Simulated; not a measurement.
# Cr8Ti4, r2SCAN: a self-consistent calculation at fixed positions

Program: an electronic-structure code (development build), plane waves with its own PAW datasets. The cell matches entry 1525361 of the Crystallography Open Database, at 0.973 times its volume per atom.

## Input

Lengths are in Å, energies in eV and positions fractional. Keys for the starting density, mixing and convergence are left out.

```yaml
crystal:
  lattice:
    - [4.886289, 0.0, 0.0]
    - [-2.443145, 4.231653, 0.0]
    - [0.0, 0.0, 7.930808]
  atoms:
    - { symbol: Cr, position: [0.833, 0.666, 0.25] }
    - { symbol: Cr, position: [0.167, 0.833, 0.75] }
    - { symbol: Cr, position: [0.334, 0.167, 0.25] }
    - { symbol: Cr, position: [0.167, 0.334, 0.75] }
    - { symbol: Cr, position: [0.833, 0.167, 0.25] }
    - { symbol: Cr, position: [0.666, 0.833, 0.75] }
    - { symbol: Cr, position: [0.0, 0.0, 0.0] }
    - { symbol: Cr, position: [0.0, 0.0, 0.5] }
    - { symbol: Ti, position: [0.3333, 0.6667, 0.0625] }
    - { symbol: Ti, position: [0.6666, 0.3333, 0.5625] }
    - { symbol: Ti, position: [0.3333, 0.6667, 0.4375] }
    - { symbol: Ti, position: [0.6667, 0.3334, 0.9375] }
kpoints:
  mp_grid: { grid: [4, 4, 3], shift: [0.0, 0.0, 0.0] }
magnetization:
  spin_polarized: false
scf:
  occupations: { method: methfessel_paxton, width: 0.2069 }
  lower_state_search: "off"
hamiltonian:
  pseudopotentials: { kind: paw }
  xc: r2scan
basis:
  ecutwfc: 500
```

## Result

- Free energy: -37077.8510 eV per cell, -3089.8209 eV per atom (its zero depends on the PAW datasets)
- Energy extrapolated to zero smearing: -37077.8471 eV per cell
- Valence electrons: 160
- k-points at the start of the run: 17
- Spin: not polarised

Electrons near each atom are the smooth valence density's integral over a sphere (radii in Å: Cr 1.40, Ti 1.40). The spheres may overlap, only waves up to 11 Å⁻¹ are summed, and the values aren't ionic charges.

| Atom | Electrons |
|---|---|
| Cr 1 | 13.91 |
| Cr 2 | 13.91 |
| Cr 3 | 13.91 |
| Cr 4 | 13.91 |
| Cr 5 | 13.91 |
| Cr 6 | 13.91 |
| Cr 7 | 13.92 |
| Cr 8 | 13.92 |
| Ti 9 | 10.91 |
| Ti 10 | 10.91 |
| Ti 11 | 10.91 |
| Ti 12 | 10.91 |

Long-wave Fourier components of the smooth valence density, as its integral over the cell times exp(-iG·r), in electrons:

| h k l | d, Å | Re | Im |
|---|---|---|---|
| 0 1 0 | 4.232 | 15.5 | 0.00 |
| 1 0 0 | 4.232 | 15.5 | 0.00 |
| 1 -1 0 | 4.232 | 15.5 | -0.01 |
| 0 0 2 | 3.965 | -19.1 | 0.00 |
| 0 1 1 | 3.733 | -7.32 | 0.00 |
| 0 1 -1 | 3.733 | 7.31 | 0.00 |
| 1 0 1 | 3.733 | 7.32 | 0.00 |
| 1 0 -1 | 3.733 | -7.31 | 0.00 |
| 1 -1 1 | 3.733 | -7.32 | 0.00 |
| 1 -1 -1 | 3.733 | 7.32 | 0.00 |
| 0 1 2 | 2.893 | -0.67 | 0.00 |
| 0 1 -2 | 2.893 | -0.66 | 0.00 |
| 1 0 2 | 2.893 | -0.67 | 0.00 |
| 1 0 -2 | 2.893 | -0.66 | 0.00 |

This state isn't known to be the ground state.
